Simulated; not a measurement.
# AuGa2, PBE: a self-consistent calculation at fixed positions

Program: an electronic-structure code (development build), plane waves with its own PAW datasets. The cell is a known structure type with other elements put in, then strained and with its atoms displaced. It was generated, and needn't be a real material.

## Input

Lengths are in Å, energies in eV and positions fractional. Keys for the starting density, mixing and convergence are left out.

```yaml
crystal:
  lattice:
    - [0.015963, 2.942993, 2.938788]
    - [2.944575, 0.005709, 2.949042]
    - [2.943908, 2.95258, 0.006376]
  atoms:
    - { symbol: Au, position: [0.991741, 0.013135, 0.002797] }
    - { symbol: Ga, position: [0.239412, 0.242336, 0.250023] }
    - { symbol: Ga, position: [0.733409, 0.754293, 0.766656] }
kpoints:
  mp_grid: { grid: [5, 5, 5], shift: [0.0, 0.5, 0.0] }
magnetization:
  spin_polarized: false
scf:
  occupations: { method: fermi_dirac, width: 0.0145 }
  lower_state_search: "off"
hamiltonian:
  pseudopotentials: { kind: paw }
  xc: pbe
basis:
  ecutwfc: 420
```

## Result

- Free energy: -20715.6439 eV per cell, -6905.2146 eV per atom (its zero depends on the PAW datasets)
- Energy extrapolated to zero smearing: -20715.6437 eV per cell
- Valence electrons: 45
- k-points at the start of the run: 63
- Spin: not polarised

Electrons near each atom are the smooth valence density's integral over a sphere (radii in Å: Au 1.40, Ga 1.40). The spheres may overlap, only waves up to 11 Å⁻¹ are summed, and the values aren't ionic charges.

| Atom | Electrons |
|---|---|
| Au 1 | 18.43 |
| Ga 2 | 12.31 |
| Ga 3 | 12.31 |

Long-wave Fourier components of the smooth valence density, as the integral over the cell of the density times exp(-iG·r), in electrons:

| h k l | d, Å | Re | Im |
|---|---|---|---|
| 1 1 1 | 3.406 | 11.5 | -0.69 |
| 0 1 0 | 3.397 | 13.6 | -1.06 |
| 0 0 1 | 3.397 | 13.9 | -0.28 |
| 1 0 0 | 3.382 | 12.5 | 0.63 |
| 1 0 1 | 2.945 | -6.46 | -0.20 |
| 1 1 0 | 2.941 | -6.39 | -2.08 |
| 0 1 1 | 2.936 | -6.44 | -0.40 |
| 1 1 2 | 2.085 | 21.6 | -0.62 |
| 1 2 1 | 2.084 | 21.6 | -0.20 |
| 0 1 -1 | 2.082 | 21.7 | 0.42 |
| 2 1 1 | 2.079 | 21.5 | 1.86 |
| 1 -1 0 | 2.074 | 21.5 | 2.05 |
| 1 0 -1 | 2.072 | 21.4 | 2.46 |
| 2 1 2 | 1.778 | 6.86 | 0.03 |

This state isn't known to be the ground state.
